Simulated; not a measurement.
# Hg2Se4Co, HSE06: a self-consistent calculation at fixed positions

Program: an electronic-structure code (development build), plane waves with its own PAW datasets. The cell is a known structure type with other elements put in, at an estimated volume. It was generated, and needn't be a real material.

## Input

Lengths are in Å, energies in eV and positions fractional. Keys for the starting density, mixing and convergence are left out.

```yaml
crystal:
  lattice:
    - [0.0, 5.653188, 0.0]
    - [5.653188, 0.0, 0.0]
    - [2.826594, 2.826594, -5.654656]
  atoms:
    - { symbol: Hg, position: [0.5, 0.5, 0.0] }
    - { symbol: Hg, position: [0.25, 0.75, 0.5] }
    - { symbol: Se, position: [0.876, 0.3123, 0.7792] }
    - { symbol: Se, position: [0.6877, 0.6552, 0.2208] }
    - { symbol: Se, position: [0.3448, 0.9085, 0.7792] }
    - { symbol: Se, position: [0.0915, 0.124, 0.2208] }
    - { symbol: Co, position: [0.75, 0.25, 0.5] }
kpoints:
  mp_grid: { grid: [2, 2, 2], shift: [0, 0, 0] }
magnetization:
  spin_polarized: false
scf:
  occupations: { method: fermi_dirac, width: 0.0216 }
hamiltonian:
  pseudopotentials: { kind: paw }
  xc: hse06
basis:
  ecutwfc: 420
```

## Result

The hybrid ran on the mesh above. Its free energy and density were then corrected to a 4×4×3 mesh, by adding the change that a PBE run showed between the two meshes.

- Free energy: -54638.2805 eV per cell, -7805.4686 eV per atom (its zero depends on the PAW datasets)
- Valence electrons: 121
- k-points at the start of the run: 4
- Spin: not polarised

Electrons near each atom are the smooth valence density's integral over a sphere (radii in Å: Hg 1.40, Se 1.40, Co 1.39). The spheres may overlap, only waves up to 11 Å⁻¹ are summed, and the values aren't ionic charges.

| Atom | Electrons |
|---|---|
| Hg 1 | 18.71 |
| Hg 2 | 18.54 |
| Se 3 | 14.92 |
| Se 4 | 14.92 |
| Se 5 | 14.92 |
| Se 6 | 14.92 |
| Co 7 | 16.32 |

Long-wave Fourier components of the smooth valence density, as its integral over the cell times exp(-iG·r), in electrons:

| h k l | d, Å | Re | Im |
|---|---|---|---|
| 0 0 1 | 5.655 | -5.08 | 0.00 |
| 0 1 0 | 5.057 | -8.27 | -1.89 |
| 0 1 1 | 5.057 | -8.27 | 1.90 |
| 1 0 0 | 5.057 | -8.27 | 1.89 |
| 1 0 1 | 5.057 | -8.27 | -1.89 |
| 1 1 1 | 3.997 | -12.5 | 0.00 |
| 1 -1 0 | 3.997 | -12.5 | 0.00 |
| 1 1 0 | 3.264 | 39.9 | -42.7 |
| 1 1 2 | 3.264 | 39.9 | 42.7 |
| 1 -1 1 | 3.264 | 39.9 | -42.7 |
| 1 -1 -1 | 3.264 | 39.9 | 42.7 |
| 0 1 2 | 3.136 | -17.3 | 4.08 |
| 0 1 -1 | 3.136 | -17.3 | -4.08 |
| 1 0 2 | 3.136 | -17.3 | -4.08 |

This state isn't known to be the ground state.
